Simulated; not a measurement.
# CoNbSn, PBE with spin-orbit coupling: a self-consistent calculation at fixed positions

Program: an electronic-structure code (development build), plane waves with its own PAW datasets. The cell is strained, with displaced atoms. It was generated, and needn't be a real material.

## Input

Lengths are in Å, energies in eV and positions fractional. Keys for the starting density, mixing and convergence are left out.

```yaml
crystal:
  lattice:
    - [-0.007124, 3.064949, 3.095809]
    - [2.922963, 0.051917, 3.036769]
    - [2.997828, 3.080775, -0.022949]
  atoms:
    - { symbol: Co, position: [0.484367, 0.510193, 0.492817], spin: 3, spin_axis: [0.69738, 0.71668, -0.00534] }
    - { symbol: Nb, position: [0.243965, 0.22748, 0.266025], spin: 1, spin_axis: [0.69738, 0.71668, -0.00534] }
    - { symbol: Sn, position: [0.996884, 0.98585, 0.013524] }
kpoints:
  mp_grid: { grid: [5, 5, 5], shift: [0.5, 0.0, 0.0] }
magnetization:
  noncollinear: true
  spin_orbit: true
scf:
  occupations: { method: gaussian, width: 0.0279 }
hamiltonian:
  pseudopotentials: { kind: paw_fr }
  xc: pbe
basis:
  ecutwfc: 420
```

## Result

- Free energy: -15704.2247 eV per cell, -5234.7416 eV per atom (its zero depends on the PAW datasets)
- Energy extrapolated to zero smearing: -15704.2243 eV per cell
- Valence electrons: 44
- k-points at the start of the run: 125
- Spin: spinor wavefunctions
- Total spin moment of the cell: about (0.0, 0.0, 0.0) μB

Electrons near each atom are the smooth valence density's integral over a sphere (radii in Å: Co 1.39, Nb 1.40, Sn 1.40). The spheres may overlap, only waves up to 11 Å⁻¹ are summed, and the values aren't ionic charges. The spin moments are the program's own, under a smooth weight round each atom that overlaps its neighbours', so an atom can show some of a neighbour's spin and they needn't add up to the total.

| Atom | Electrons | Spin moment (x, y, z), μB |
|---|---|---|
| Co 1 | 16.68 | 0.01, 0.01, 0.01 |
| Nb 2 | 11.68 | 0.00, 0.00, 0.00 |
| Sn 3 | 12.61 | 0.00, 0.00, 0.00 |

Long-wave Fourier components of the smooth valence density, as the integral over the cell of the density times exp(-iG·r), in electrons:

| h k l | d, Å | Re | Im |
|---|---|---|---|
| 0 0 1 | 3.542 | -5.14 | -9.33 |
| 1 0 0 | 3.515 | -3.96 | -9.06 |
| 1 1 1 | 3.505 | -4.92 | 7.00 |
| 0 1 0 | 3.425 | -3.27 | -5.96 |
| 1 1 0 | 3.077 | 14.1 | 0.07 |
| 1 0 1 | 3.046 | 13.9 | 1.73 |
| 0 1 1 | 2.963 | 13.9 | -0.48 |
| 2 1 1 | 2.178 | 20.2 | 2.56 |
| 1 0 -1 | 2.164 | 20.2 | 1.73 |
| 0 1 -1 | 2.151 | 19.8 | 0.89 |
| 1 1 2 | 2.148 | 20.0 | 0.82 |
| 1 2 1 | 2.106 | 19.5 | 1.66 |
| 1 -1 0 | 2.100 | 19.4 | 0.81 |
| 2 1 0 | 1.864 | -4.90 | 2.53 |

This state isn't known to be the ground state.
